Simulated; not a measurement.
# O6Ti2Hg2, a composed functional: a self-consistent calculation at fixed positions

Program: an electronic-structure code (development build), plane waves with its own PAW datasets. The cell is disordered. It was generated, and needn't be a real material.

## Input

Lengths are in Å, energies in eV and positions fractional. Keys for the starting density, mixing and convergence are left out.

```yaml
crystal:
  lattice:
    - [4.730709, 0.15887, 0.434069]
    - [0.049578, 5.150353, -0.049256]
    - [-0.3024, -0.065292, 4.748879]
  atoms:
    - { symbol: O, position: [0.585654, 0.517024, 0.035328] }
    - { symbol: O, position: [0.348345, 0.529623, 0.558825] }
    - { symbol: O, position: [0.976817, 0.024997, 0.18586] }
    - { symbol: O, position: [0.748376, 0.268943, 0.473801] }
    - { symbol: O, position: [0.21688, 0.840515, 0.919068] }
    - { symbol: O, position: [0.971385, 0.222002, 0.756886] }
    - { symbol: Ti, position: [0.509349, 0.90958, 0.295307] }
    - { symbol: Ti, position: [0.062892, 0.474579, 0.165263] }
    - { symbol: Hg, position: [0.43715, 0.185843, 0.80332] }
    - { symbol: Hg, position: [0.800056, 0.789752, 0.772065] }
kpoints:
  mp_grid: { grid: [4, 4, 4], shift: [0.5, 0.5, 0.0] }
magnetization:
  spin_polarized: false
scf:
  occupations: { method: methfessel_paxton, width: 0.0871 }
  lower_state_search: "off"
hamiltonian:
  pseudopotentials: { kind: paw }
  xc:
    exchange: { pbe: { weight: 1.0, kappa: 1.278, mu: 0.1862 } }
    correlation: { pbe: { weight: 1.0, beta: 0.0804 } }
basis:
  ecutwfc: 420
```

## Result

- Free energy: -35872.8242 eV per cell, -3587.2824 eV per atom (its zero depends on the PAW datasets)
- Energy extrapolated to zero smearing: -35872.8240 eV per cell
- Valence electrons: 100
- k-points at the start of the run: 32
- Spin: not polarised

Electrons near each atom are the smooth valence density's integral over a sphere (radii in Å: O 0.95, Ti 1.40, Hg 1.40). The spheres may overlap, only waves up to 11 Å⁻¹ are summed, and the values aren't ionic charges.

| Atom | Electrons |
|---|---|
| O 1 | 5.57 |
| O 2 | 5.47 |
| O 3 | 5.42 |
| O 4 | 5.44 |
| O 5 | 5.54 |
| O 6 | 5.48 |
| Ti 7 | 10.63 |
| Ti 8 | 10.52 |
| Hg 9 | 18.99 |
| Hg 10 | 18.83 |

Long-wave Fourier components of the smooth valence density, as its integral over the cell times exp(-iG·r), in electrons:

| h k l | d, Å | Re | Im |
|---|---|---|---|
| 0 1 0 | 5.145 | 7.05 | -0.82 |
| 0 0 1 | 4.756 | 11.6 | 17.3 |
| 1 0 0 | 4.747 | -6.94 | 6.41 |
| 1 1 0 | 3.566 | -13.9 | 8.95 |
| 0 1 -1 | 3.537 | -1.93 | -3.24 |
| 0 1 1 | 3.449 | 3.58 | 9.08 |
| 1 -1 0 | 3.417 | 3.33 | -1.10 |
| 1 0 1 | 3.409 | -1.53 | -9.62 |
| 1 0 -1 | 3.313 | 8.92 | 1.71 |
| 1 1 1 | 2.858 | -17.5 | -8.45 |
| 1 1 -1 | 2.847 | 8.68 | 6.39 |
| 1 -1 1 | 2.825 | 20.5 | 7.21 |
| 1 -1 -1 | 2.727 | -9.86 | -26.3 |
| 0 2 0 | 2.572 | -5.98 | 4.72 |

This state isn't known to be the ground state.
